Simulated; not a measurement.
# Al2H6, LDA: a self-consistent calculation at fixed positions

Program: an electronic-structure code (development build), plane waves with its own PAW datasets. The cell matches entry 4343801 of the Crystallography Open Database, at 1.031 times its volume per atom.

## Input

Lengths are in Å, energies in eV and positions fractional. Keys for the starting density, mixing and convergence are left out.

```yaml
crystal:
  lattice:
    - [2.24745365, 1.29756567, 3.97490108]
    - [-2.24745365, 1.29756567, 3.97490108]
    - [0.0, -2.59513134, 3.97490108]
  atoms:
    - { symbol: Al, position: [0.0, 0.0, 0.0] }
    - { symbol: Al, position: [0.5, 0.5, 0.5] }
    - { symbol: H, position: [0.878, 0.622, 0.25] }
    - { symbol: H, position: [0.25, 0.878, 0.622] }
    - { symbol: H, position: [0.622, 0.25, 0.878] }
    - { symbol: H, position: [0.122, 0.378, 0.75] }
    - { symbol: H, position: [0.75, 0.122, 0.378] }
    - { symbol: H, position: [0.378, 0.75, 0.122] }
kpoints:
  mp_grid: { grid: [5, 5, 5], shift: [0.5, 0.5, 0.5] }
magnetization:
  spin_polarized: false
scf:
  occupations: { method: cold, width: 0.055 }
  lower_state_search: "off"
hamiltonian:
  pseudopotentials: { kind: paw }
  xc: lda
basis:
  ecutwfc: 420
```

## Result

- Free energy: -1119.6036 eV per cell, -139.9505 eV per atom (its zero depends on the PAW datasets)
- Energy extrapolated to zero smearing: -1119.6036 eV per cell
- Valence electrons: 12
- k-points at the start of the run: 19
- Spin: not polarised

Electrons near each atom are the smooth valence density's integral over a sphere (radii in Å: Al 1.40, H 0.66). The spheres may overlap, only waves up to 11 Å⁻¹ are summed, and the values aren't ionic charges.

| Atom | Electrons |
|---|---|
| Al 1 | 2.43 |
| Al 2 | 2.43 |
| H 3 | 0.71 |
| H 4 | 0.71 |
| H 5 | 0.71 |
| H 6 | 0.71 |
| H 7 | 0.71 |
| H 8 | 0.71 |

Long-wave Fourier components of the smooth valence density, as its integral over the cell times exp(-iG·r), in electrons:

| h k l | d, Å | Re | Im |
|---|---|---|---|
| 1 0 1 | 3.260 | 1.85 | 0.00 |
| 0 1 1 | 3.260 | 1.85 | 0.00 |
| 1 1 0 | 3.260 | 1.85 | 0.00 |
| 2 1 1 | 2.367 | -0.42 | 0.00 |
| 1 1 2 | 2.367 | -0.42 | 0.00 |
| 1 2 1 | 2.367 | -0.42 | 0.00 |
| 0 1 -1 | 2.248 | -1.59 | 0.00 |
| 1 0 -1 | 2.248 | -1.59 | 0.00 |
| 1 -1 0 | 2.248 | -1.59 | 0.00 |
| 2 2 2 | 1.988 | -3.07 | 0.00 |
| 0 1 2 | 1.956 | 2.26 | 0.00 |
| 0 2 1 | 1.956 | -2.26 | 0.00 |
| 1 0 2 | 1.956 | -2.26 | 0.00 |
| 1 2 0 | 1.956 | 2.26 | 0.00 |

This state isn't known to be the ground state.
